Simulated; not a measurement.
# Ti2, BLYP: a self-consistent calculation at fixed positions

Program: an electronic-structure code (development build), plane waves with its own PAW datasets. The cell is a crystal's, with a point defect. It was generated, and needn't be a real material.

## Input

Lengths are in Å, energies in eV and positions fractional. Keys for the starting density, mixing and convergence are left out.

```yaml
crystal:
  lattice:
    - [-0.013329, 2.924038, -0.005889]
    - [2.884667, -0.013329, 0.010935]
    - [1.410058, 1.469147, -6.758723]
  atoms:
    - { symbol: Ti, position: [0.304559, 0.225393, 0.255112] }
    - { symbol: Ti, position: [0.700543, 0.693254, 0.606475] }
kpoints:
  mp_grid: { grid: [6, 6, 3], shift: [0.0, 0.5, 0.5] }
magnetization:
  spin_polarized: false
scf:
  occupations: { method: fermi_dirac }
  lower_state_search: "off"
hamiltonian:
  pseudopotentials: { kind: paw }
  xc: blyp
basis:
  ecutwfc: 420
```

## Result

- Free energy: -5010.2068 eV per cell, -2505.1034 eV per atom (its zero depends on the PAW datasets)
- Energy extrapolated to zero smearing: -5010.1408 eV per cell
- Valence electrons: 24
- k-points at the start of the run: 54
- Spin: not polarised

Electrons near each atom are the smooth valence density's integral over a sphere (radii in Å: Ti 1.40). The spheres may overlap, only waves up to 11 Å⁻¹ are summed, and the values aren't ionic charges.

| Atom | Electrons |
|---|---|
| Ti 1 | 10.67 |
| Ti 2 | 10.67 |

Long-wave Fourier components of the smooth valence density, as its integral over the cell times exp(-iG·r), in electrons:

| h k l | d, Å | Re | Im |
|---|---|---|---|
| 0 0 1 | 6.761 | -8.78 | -4.08 |
| 0 0 2 | 3.381 | -5.94 | -7.04 |
| 1 0 1 | 2.860 | -8.83 | -3.93 |
| 1 0 0 | 2.856 | -4.34 | 0.07 |
| 0 1 0 | 2.825 | -1.23 | -0.32 |
| 0 1 1 | 2.817 | -8.86 | -7.32 |
| 1 0 2 | 2.458 | 7.68 | 8.80 |
| 1 0 -1 | 2.449 | 10.8 | -5.23 |
| 0 1 -1 | 2.438 | 11.0 | -2.00 |
| 0 1 2 | 2.421 | 4.49 | 9.40 |
| 0 0 3 | 2.254 | 2.97 | 10.9 |
| 1 -1 0 | 2.063 | 9.45 | -2.63 |
| 1 1 1 | 2.044 | 6.09 | 4.87 |
| 1 0 3 | 1.989 | -0.40 | -1.38 |

This state isn't known to be the ground state.
